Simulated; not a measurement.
# BO, r2SCAN: a self-consistent calculation at fixed positions

Program: an electronic-structure code (development build), plane waves with its own PAW datasets. The system is an isolated atom, molecule or cluster in a periodic box.

## Input

Lengths are in Å, energies in eV and positions fractional. Keys for the starting density, mixing and convergence are left out.

```yaml
crystal:
  lattice:
    - [10.196278, 0.0, 0.0]
    - [0.0, 11.516484, 0.0]
    - [0.0, 0.0, 11.631203]
  atoms:
    - { symbol: B, position: [0.232019, 0.994532, 0.167329] }
    - { symbol: O, position: [0.405732, 0.985627, 0.205491] }
kpoints:
  mp_grid: { grid: [1, 1, 1], shift: [0.0, 0.0, 0.0] }
magnetization:
  spin_polarized: false
scf:
  occupations: { method: fermi_dirac, width: 0.0109 }
  lower_state_search: "off"
hamiltonian:
  pseudopotentials: { kind: paw }
  xc: r2scan
basis:
  ecutwfc: 500
```

## Result

- Free energy: -716.4771 eV per cell, -358.2385 eV per atom (its zero depends on the PAW datasets)
- Energy extrapolated to zero smearing: -716.4630 eV per cell
- Valence electrons: 9
- k-points at the start of the run: 1
- Spin: not polarised

Electrons near each atom are the smooth valence density's integral over a sphere (radii in Å: B 1.15, O 0.95). The spheres may overlap, only waves up to 11 Å⁻¹ are summed, and the values aren't ionic charges.

| Atom | Electrons |
|---|---|
| B 1 | 1.91 |
| O 2 | 5.27 |

Long-wave Fourier components of the smooth valence density, as its integral over the cell times exp(-iG·r), in electrons:

| h k l | d, Å | Re | Im |
|---|---|---|---|
| 0 0 1 | 11.631 | 2.96 | -8.09 |
| 0 1 0 | 11.517 | 8.64 | 0.64 |
| 1 0 0 | 10.196 | -4.75 | -5.84 |
| 0 1 1 | 8.184 | 3.41 | -7.58 |
| 0 1 -1 | 8.184 | 2.24 | 7.96 |
| 1 0 1 | 7.667 | -6.38 | 2.44 |
| 1 0 -1 | 7.667 | 3.97 | -6.54 |
| 1 1 0 | 7.634 | -4.23 | -6.02 |
| 1 -1 0 | 7.634 | -4.99 | -5.15 |
| 1 1 1 | 6.382 | -6.42 | 1.93 |
| 1 1 -1 | 6.382 | 4.31 | -6.08 |
| 1 -1 1 | 6.382 | -5.84 | 2.86 |
| 1 -1 -1 | 6.382 | 3.26 | -6.53 |
| 0 0 2 | 5.816 | -5.85 | -4.83 |

This state isn't known to be the ground state.
